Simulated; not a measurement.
# SbBa2O6Ho, a composed functional: a self-consistent calculation at fixed positions

Program: an electronic-structure code (development build), plane waves with its own PAW datasets. The cell is a known structure type with other elements put in, then strained and with its atoms displaced. It was generated, and needn't be a real material.

## Input

Lengths are in Å, energies in eV and positions fractional. Keys for the starting density, mixing and convergence are left out.

```yaml
crystal:
  lattice:
    - [0.08137, 4.253746, 4.216101]
    - [4.364828, 0.098224, 4.199246]
    - [4.360912, 4.232976, 0.10214]
  atoms:
    - { symbol: Sb, position: [0.003324, 0.995365, 0.971505] }
    - { symbol: Ba, position: [0.230863, 0.266639, 0.285921] }
    - { symbol: Ba, position: [0.740857, 0.754232, 0.781941] }
    - { symbol: O, position: [0.760095, 0.234826, 0.268431] }
    - { symbol: O, position: [0.220734, 0.762347, 0.239159] }
    - { symbol: O, position: [0.241232, 0.77262, 0.781671] }
    - { symbol: O, position: [0.827965, 0.223708, 0.730675] }
    - { symbol: O, position: [0.193975, 0.271976, 0.757459] }
    - { symbol: O, position: [0.725601, 0.784278, 0.23827] }
    - { symbol: Ho, position: [0.500233, 0.50897, 0.485434] }
kpoints:
  mp_grid: { grid: [4, 4, 4], shift: [0.0, 0.5, 0.0] }
magnetization:
  spin_polarized: false
scf:
  occupations: { method: fermi_dirac }
  lower_state_search: standard
hamiltonian:
  pseudopotentials: { kind: paw }
  xc: { exchange: r2scan, correlation: pbe }
basis:
  ecutwfc: 500
```

## Result

- Free energy: -33175.6257 eV per cell, -3317.5626 eV per atom (its zero depends on the PAW datasets)
- Energy extrapolated to zero smearing: -33175.4445 eV per cell
- Valence electrons: 92
- k-points at the start of the run: 32
- Spin: not polarised

Electrons near each atom are the smooth valence density's integral over a sphere (radii in Å: Sb 1.40, Ba 1.40, O 0.95, Ho 1.40). The spheres may overlap, only waves up to 11 Å⁻¹ are summed, and the values aren't ionic charges.

| Atom | Electrons |
|---|---|
| Sb 1 | 14.49 |
| Ba 2 | 7.39 |
| Ba 3 | 7.36 |
| O 4 | 5.69 |
| O 5 | 5.75 |
| O 6 | 5.89 |
| O 7 | 5.94 |
| O 8 | 5.79 |
| O 9 | 5.79 |
| Ho 10 | 19.13 |

Long-wave Fourier components of the smooth valence density, as its integral over the cell times exp(-iG·r), in electrons:

| h k l | d, Å | Re | Im |
|---|---|---|---|
| 1 1 1 | 4.985 | -1.45 | 1.28 |
| 1 0 0 | 4.861 | 0.21 | -0.50 |
| 0 1 0 | 4.831 | -2.93 | 1.22 |
| 0 0 1 | 4.824 | -5.01 | 0.36 |
| 0 1 1 | 4.321 | 26.9 | 7.61 |
| 1 0 1 | 4.192 | 26.6 | 6.20 |
| 1 1 0 | 4.155 | 26.4 | -3.33 |
| 1 1 2 | 3.036 | 19.5 | 5.43 |
| 1 2 1 | 3.025 | 20.0 | 2.80 |
| 2 1 1 | 2.994 | 21.5 | -2.25 |
| 1 -1 0 | 2.983 | 19.9 | 6.60 |
| 1 0 -1 | 2.966 | 18.7 | -6.64 |
| 0 1 -1 | 2.910 | 19.0 | 1.08 |
| 1 2 2 | 2.624 | -6.53 | 3.12 |

This state isn't known to be the ground state.
